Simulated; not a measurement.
# ZnS, a composed functional: a self-consistent calculation at fixed positions

Program: an electronic-structure code (development build), plane waves with its own PAW datasets. The cell matches entry 9000107 of the Crystallography Open Database, at 0.964 times its volume per atom.

## Input

Lengths are in Å, energies in eV and positions fractional. Keys for the starting density, mixing and convergence are left out.

```yaml
crystal:
  lattice:
    - [0.0, 2.67133356, 2.67133356]
    - [2.67133356, 0.0, 2.67133356]
    - [2.67133356, 2.67133356, 0.0]
  atoms:
    - { symbol: Zn, position: [0.0, 0.0, 0.0] }
    - { symbol: S, position: [0.25, 0.25, 0.25] }
kpoints:
  mp_grid: { grid: [6, 6, 6], shift: [0.0, 0.0, 0.0] }
magnetization:
  spin_polarized: false
scf:
  occupations: { method: fermi_dirac, width: 0.0332 }
  lower_state_search: "off"
hamiltonian:
  pseudopotentials: { kind: paw }
  xc: { exchange: { pbe: 0.2, b88: 0.8 }, correlation: lda }
basis:
  ecutwfc: 420
```

## Result

- Free energy: -4282.8865 eV per cell, -2141.4432 eV per atom (its zero depends on the PAW datasets)
- Energy extrapolated to zero smearing: -4282.8865 eV per cell
- Valence electrons: 18
- k-points at the start of the run: 16
- Spin: not polarised

Electrons near each atom are the smooth valence density's integral over a sphere (radii in Å: Zn 1.40, S 1.32). The spheres may overlap, only waves up to 11 Å⁻¹ are summed, and the values aren't ionic charges.

| Atom | Electrons |
|---|---|
| Zn 1 | 11.56 |
| S 2 | 5.53 |

Long-wave Fourier components of the smooth valence density, as its integral over the cell times exp(-iG·r), in electrons:

| h k l | d, Å | Re | Im |
|---|---|---|---|
| 0 0 1 | 3.085 | 8.55 | -2.84 |
| 0 1 0 | 3.085 | 8.55 | -2.84 |
| 1 0 0 | 3.085 | 8.55 | -2.84 |
| 1 1 1 | 3.085 | 8.55 | 2.84 |
| 0 1 1 | 2.671 | 5.75 | 0.00 |
| 1 0 1 | 2.671 | 5.75 | 0.00 |
| 1 1 0 | 2.671 | 5.75 | 0.00 |
| 0 1 -1 | 1.889 | 6.72 | 0.00 |
| 1 0 -1 | 1.889 | 6.72 | 0.00 |
| 1 1 2 | 1.889 | 6.72 | 0.00 |
| 1 2 1 | 1.889 | 6.72 | 0.00 |
| 1 -1 0 | 1.889 | 6.72 | 0.00 |
| 2 1 1 | 1.889 | 6.72 | 0.00 |
| 0 1 2 | 1.611 | 5.22 | 0.10 |

This state isn't known to be the ground state.
